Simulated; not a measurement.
# S4Bi4Br4, a composed functional: a self-consistent calculation at fixed positions

Program: an electronic-structure code (development build), plane waves with its own PAW datasets. The cell is a known structure type with other elements put in, at an estimated volume. It was generated, and needn't be a real material.

## Input

Lengths are in Å, energies in eV and positions fractional. Keys for the starting density, mixing and convergence are left out.

```yaml
crystal:
  lattice:
    - [7.997426, 0.0, 0.0]
    - [0.0, 4.122634, 0.0]
    - [0.0, 0.0, 10.30994]
  atoms:
    - { symbol: S, position: [0.8214, 0.25, 0.9514] }
    - { symbol: S, position: [0.6786, 0.75, 0.4514] }
    - { symbol: S, position: [0.3214, 0.25, 0.5486] }
    - { symbol: S, position: [0.1786, 0.75, 0.0486] }
    - { symbol: Bi, position: [0.13966, 0.25, 0.8677] }
    - { symbol: Bi, position: [0.36034, 0.75, 0.3677] }
    - { symbol: Bi, position: [0.63966, 0.25, 0.6323] }
    - { symbol: Bi, position: [0.86034, 0.75, 0.1323] }
    - { symbol: Br, position: [0.5194, 0.25, 0.1927] }
    - { symbol: Br, position: [0.9806, 0.75, 0.6927] }
    - { symbol: Br, position: [0.0194, 0.25, 0.3073] }
    - { symbol: Br, position: [0.4806, 0.75, 0.8073] }
kpoints:
  mp_grid: { grid: [3, 5, 2], shift: [0.0, 0.0, 0.5] }
magnetization:
  spin_polarized: false
scf:
  occupations: { method: gaussian, width: 0.0284 }
  lower_state_search: "off"
hamiltonian:
  pseudopotentials: { kind: paw }
  xc: { exchange: r2scan, correlation: pbesol }
basis:
  ecutwfc: 500
```

## Result

- Free energy: -64541.8910 eV per cell, -5378.4909 eV per atom (its zero depends on the PAW datasets)
- Energy extrapolated to zero smearing: -64541.8910 eV per cell
- Valence electrons: 112
- k-points at the start of the run: 6
- Spin: not polarised

Electrons near each atom are the smooth valence density's integral over a sphere (radii in Å: S 1.32, Bi 1.40, Br 1.40). The spheres may overlap, only waves up to 11 Å⁻¹ are summed, and the values aren't ionic charges.

| Atom | Electrons |
|---|---|
| S 1 | 5.26 |
| S 2 | 5.26 |
| S 3 | 5.26 |
| S 4 | 5.26 |
| Bi 5 | 12.53 |
| Bi 6 | 12.53 |
| Bi 7 | 12.53 |
| Bi 8 | 12.53 |
| Br 9 | 6.10 |
| Br 10 | 6.10 |
| Br 11 | 6.10 |
| Br 12 | 6.10 |

Long-wave Fourier components of the smooth valence density, as its integral over the cell times exp(-iG·r), in electrons:

| h k l | d, Å | Re | Im |
|---|---|---|---|
| 1 0 1 | 6.319 | 21.7 | 0.00 |
| 1 0 -1 | 6.319 | 21.7 | 0.00 |
| 0 0 2 | 5.155 | -4.87 | 0.00 |
| 1 0 2 | 4.333 | 24.9 | 0.00 |
| 1 0 -2 | 4.333 | -24.9 | 0.00 |
| 2 0 0 | 3.999 | -0.06 | 0.00 |
| 0 1 1 | 3.828 | 17.4 | 0.00 |
| 0 1 -1 | 3.828 | -17.4 | 0.00 |
| 2 0 1 | 3.728 | 20.6 | 0.00 |
| 2 0 -1 | 3.728 | -20.6 | 0.00 |
| 1 1 1 | 3.453 | -6.66 | 0.00 |
| 1 1 -1 | 3.453 | -6.66 | 0.00 |
| 1 -1 1 | 3.453 | 6.66 | 0.00 |
| 1 -1 -1 | 3.453 | 6.66 | 0.00 |

This state isn't known to be the ground state.
